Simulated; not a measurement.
# Si2Ag2Gd, PBE: a self-consistent calculation at fixed positions

Program: an electronic-structure code (development build), plane waves with its own PAW datasets. The cell is a crystal's, with a point defect. It was generated, and needn't be a real material.

## Input

Lengths are in Å, energies in eV and positions fractional. Keys for the starting density, mixing and convergence are left out.

```yaml
crystal:
  lattice:
    - [-0.053663, 4.044194, -0.020894]
    - [4.118455, -0.053663, 0.043404]
    - [1.976407, 2.022217, -5.284784]
  atoms:
    - { symbol: Si, position: [0.38698, 0.367557, 0.242135] }
    - { symbol: Si, position: [0.622433, 0.649922, 0.750673] }
    - { symbol: Ag, position: [0.747542, 0.246881, 0.504942] }
    - { symbol: Gd, position: [0.256776, 0.748138, 0.50965] }
    - { symbol: Ag, position: [0.99561, 0.001931, 0.989287] }
kpoints:
  mp_grid: { grid: [5, 5, 4], shift: [0.0, 0.0, 0.5] }
magnetization:
  spin_polarized: false
scf:
  occupations: { method: fermi_dirac }
  lower_state_search: "off"
hamiltonian:
  pseudopotentials: { kind: paw }
  xc: pbe
basis:
  ecutwfc: 420
```

## Result

- Free energy: -25774.5174 eV per cell, -5154.9035 eV per atom (its zero depends on the PAW datasets)
- Energy extrapolated to zero smearing: -25774.1508 eV per cell
- Valence electrons: 64
- k-points at the start of the run: 50
- Spin: not polarised

Electrons near each atom are the smooth valence density's integral over a sphere (radii in Å: Si 1.40, Ag 1.40, Gd 1.40). The spheres may overlap, only waves up to 11 Å⁻¹ are summed, and the values aren't ionic charges.

| Atom | Electrons |
|---|---|
| Si 1 | 3.60 |
| Si 2 | 3.81 |
| Ag 3 | 18.57 |
| Gd 4 | 16.56 |
| Ag 5 | 17.92 |

Long-wave Fourier components of the smooth valence density, as its integral over the cell times exp(-iG·r), in electrons:

| h k l | d, Å | Re | Im |
|---|---|---|---|
| 0 0 1 | 5.295 | -14.7 | 2.53 |
| 0 1 0 | 3.864 | 12.5 | -1.94 |
| 0 1 1 | 3.810 | 11.2 | 2.82 |
| 1 0 1 | 3.789 | 13.0 | -0.61 |
| 1 0 0 | 3.765 | 11.1 | 2.42 |
| 1 -1 0 | 2.923 | -8.26 | 1.15 |
| 1 1 1 | 2.848 | -8.16 | 1.80 |
| 0 1 -1 | 2.708 | 13.0 | 1.01 |
| 1 0 2 | 2.672 | 11.5 | 4.03 |
| 0 1 2 | 2.652 | 12.9 | -0.68 |
| 0 0 2 | 2.647 | 30.6 | -0.39 |
| 1 0 -1 | 2.646 | 12.8 | -2.50 |
| 1 -1 1 | 2.583 | 31.0 | -0.24 |
| 1 -1 -1 | 2.535 | 30.9 | 0.03 |

This state isn't known to be the ground state.
